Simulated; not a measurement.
# Pd4Lu4Pb2, PBE: a self-consistent calculation at fixed positions

Program: an electronic-structure code (development build), plane waves with its own PAW datasets. The cell is disordered. It was generated, and needn't be a real material.

## Input

Lengths are in Å, energies in eV and positions fractional. Keys for the starting density, mixing and convergence are left out.

```yaml
crystal:
  lattice:
    - [6.231418, -1.988378, 0.810907]
    - [-0.111033, 7.088944, -0.763607]
    - [-0.059593, -0.464282, 5.311215]
  atoms:
    - { symbol: Pd, position: [0.946007, 0.777615, 0.069405] }
    - { symbol: Pd, position: [0.644216, 0.140073, 0.736467] }
    - { symbol: Pd, position: [0.419813, 0.389103, 0.907125] }
    - { symbol: Pd, position: [0.341282, 0.753497, 0.795715] }
    - { symbol: Lu, position: [0.853095, 0.187685, 0.22201] }
    - { symbol: Lu, position: [0.131693, 0.015815, 0.661083] }
    - { symbol: Lu, position: [0.779726, 0.584568, 0.559309] }
    - { symbol: Lu, position: [0.508416, 0.760372, 0.2694] }
    - { symbol: Pb, position: [0.341457, 0.073986, 0.145482] }
    - { symbol: Pb, position: [0.038256, 0.400641, 0.782525] }
kpoints:
  mp_grid: { grid: [3, 3, 4], shift: [0.0, 0.5, 0.5] }
magnetization:
  spin_polarized: false
scf:
  occupations: { method: fermi_dirac }
  lower_state_search: "off"
hamiltonian:
  pseudopotentials: { kind: paw }
  xc: pbe
basis:
  ecutwfc: 420
```

## Result

- Free energy: -110636.2515 eV per cell, -11063.6251 eV per atom (its zero depends on the PAW datasets)
- Energy extrapolated to zero smearing: -110636.1342 eV per cell
- Valence electrons: 200
- k-points at the start of the run: 18
- Spin: not polarised

Electrons near each atom are the smooth valence density's integral over a sphere (radii in Å: Pd 1.40, Lu 1.40, Pb 1.40). The spheres may overlap, only waves up to 11 Å⁻¹ are summed, and the values aren't ionic charges.

| Atom | Electrons |
|---|---|
| Pd 1 | 17.29 |
| Pd 2 | 17.36 |
| Pd 3 | 17.37 |
| Pd 4 | 17.41 |
| Lu 5 | 22.89 |
| Lu 6 | 22.95 |
| Lu 7 | 22.86 |
| Lu 8 | 22.88 |
| Pb 9 | 12.35 |
| Pb 10 | 12.34 |

Long-wave Fourier components of the smooth valence density, as its integral over the cell times exp(-iG·r), in electrons:

| h k l | d, Å | Re | Im |
|---|---|---|---|
| 0 1 0 | 6.652 | 15.3 | 7.82 |
| 1 0 0 | 6.207 | -2.11 | 8.57 |
| 1 -1 0 | 5.460 | -2.16 | -5.11 |
| 0 0 1 | 5.214 | 8.76 | 17.9 |
| 0 1 -1 | 4.460 | -7.37 | 3.25 |
| 1 -1 1 | 4.217 | 26.7 | 8.14 |
| 1 0 1 | 4.162 | 16.9 | -13.4 |
| 1 1 0 | 3.966 | 15.6 | -30.8 |
| 1 0 -1 | 3.842 | -30.0 | -23.7 |
| 0 1 1 | 3.821 | 12.2 | -17.6 |
| 1 -1 -1 | 3.442 | -29.4 | 9.38 |
| 1 -2 0 | 3.404 | -15.3 | -13.3 |
| 0 2 0 | 3.326 | -21.2 | -23.6 |
| 1 1 -1 | 3.223 | 19.1 | 31.9 |

This state isn't known to be the ground state.
